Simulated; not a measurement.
# Fe3PdCdN2Cl2, a composed functional: a self-consistent calculation at fixed positions

Program: an electronic-structure code (development build), plane waves with its own PAW datasets. The cell is a stack of two films. It was generated, and needn't be a real material.

## Input

Lengths are in Å, energies in eV and positions fractional. Keys for the starting density, mixing and convergence are left out.

```yaml
crystal:
  lattice:
    - [3.863253, -0.001111, 0.005881]
    - [0.001604, -5.587632, -0.003649]
    - [0.013562, 0.005832, 8.908805]
  atoms:
    - { symbol: Fe, position: [0.930781, 0.013219, 0.042129] }
    - { symbol: Fe, position: [0.459602, 0.747759, 0.180143] }
    - { symbol: Fe, position: [0.437319, 0.251511, 0.227906] }
    - { symbol: Pd, position: [0.918142, 0.542616, 0.079462] }
    - { symbol: Cd, position: [0.309846, 0.724667, 0.650467] }
    - { symbol: "N", position: [0.248623, 0.440534, 0.786811] }
    - { symbol: "N", position: [0.306262, 0.985681, 0.454929] }
    - { symbol: Cl, position: [0.858214, 0.911884, 0.781943] }
    - { symbol: Cl, position: [0.824887, 0.508477, 0.452612] }
kpoints:
  mp_grid: { grid: [5, 3, 2], shift: [0.0, 0.0, 0.0] }
magnetization:
  spin_polarized: false
scf:
  occupations: { method: cold, width: 0.0223 }
  lower_state_search: "off"
hamiltonian:
  pseudopotentials: { kind: paw }
  xc: { exchange: r2scan, correlation: pbe }
basis:
  ecutwfc: 500
```

## Result

- Free energy: -31626.2530 eV per cell, -3514.0281 eV per atom (its zero depends on the PAW datasets)
- Energy extrapolated to zero smearing: -31626.2527 eV per cell
- Valence electrons: 110
- k-points at the start of the run: 16
- Spin: not polarised

Electrons near each atom are the smooth valence density's integral over a sphere (radii in Å: Fe 1.40, Pd 1.40, Cd 1.40, N 1.02, Cl 1.28). The spheres may overlap, only waves up to 11 Å⁻¹ are summed, and the values aren't ionic charges.

| Atom | Electrons |
|---|---|
| Fe 1 | 15.11 |
| Fe 2 | 15.30 |
| Fe 3 | 14.90 |
| Pd 4 | 17.17 |
| Cd 5 | 18.90 |
| N 6 | 4.33 |
| N 7 | 4.25 |
| Cl 8 | 6.30 |
| Cl 9 | 6.13 |

Long-wave Fourier components of the smooth valence density, as its integral over the cell times exp(-iG·r), in electrons:

| h k l | d, Å | Re | Im |
|---|---|---|---|
| 0 0 1 | 8.909 | 18.7 | -17.9 |
| 0 1 0 | 5.588 | -4.61 | 22.2 |
| 0 1 -1 | 4.736 | 16.7 | -5.97 |
| 0 1 1 | 4.731 | -10.8 | -1.40 |
| 0 0 2 | 4.454 | -7.78 | -39.6 |
| 1 0 0 | 3.863 | -2.66 | -10.1 |
| 1 0 1 | 3.548 | 25.7 | 27.9 |
| 1 0 -1 | 3.540 | 8.38 | 4.47 |
| 0 1 -2 | 3.485 | -17.4 | -6.00 |
| 0 1 2 | 3.481 | 25.6 | 6.11 |
| 1 1 0 | 3.179 | 7.93 | -2.02 |
| 1 -1 0 | 3.177 | -6.79 | 2.87 |
| 1 1 1 | 2.995 | -9.91 | 21.9 |
| 1 -1 1 | 2.995 | -2.11 | -0.53 |

This state isn't known to be the ground state.
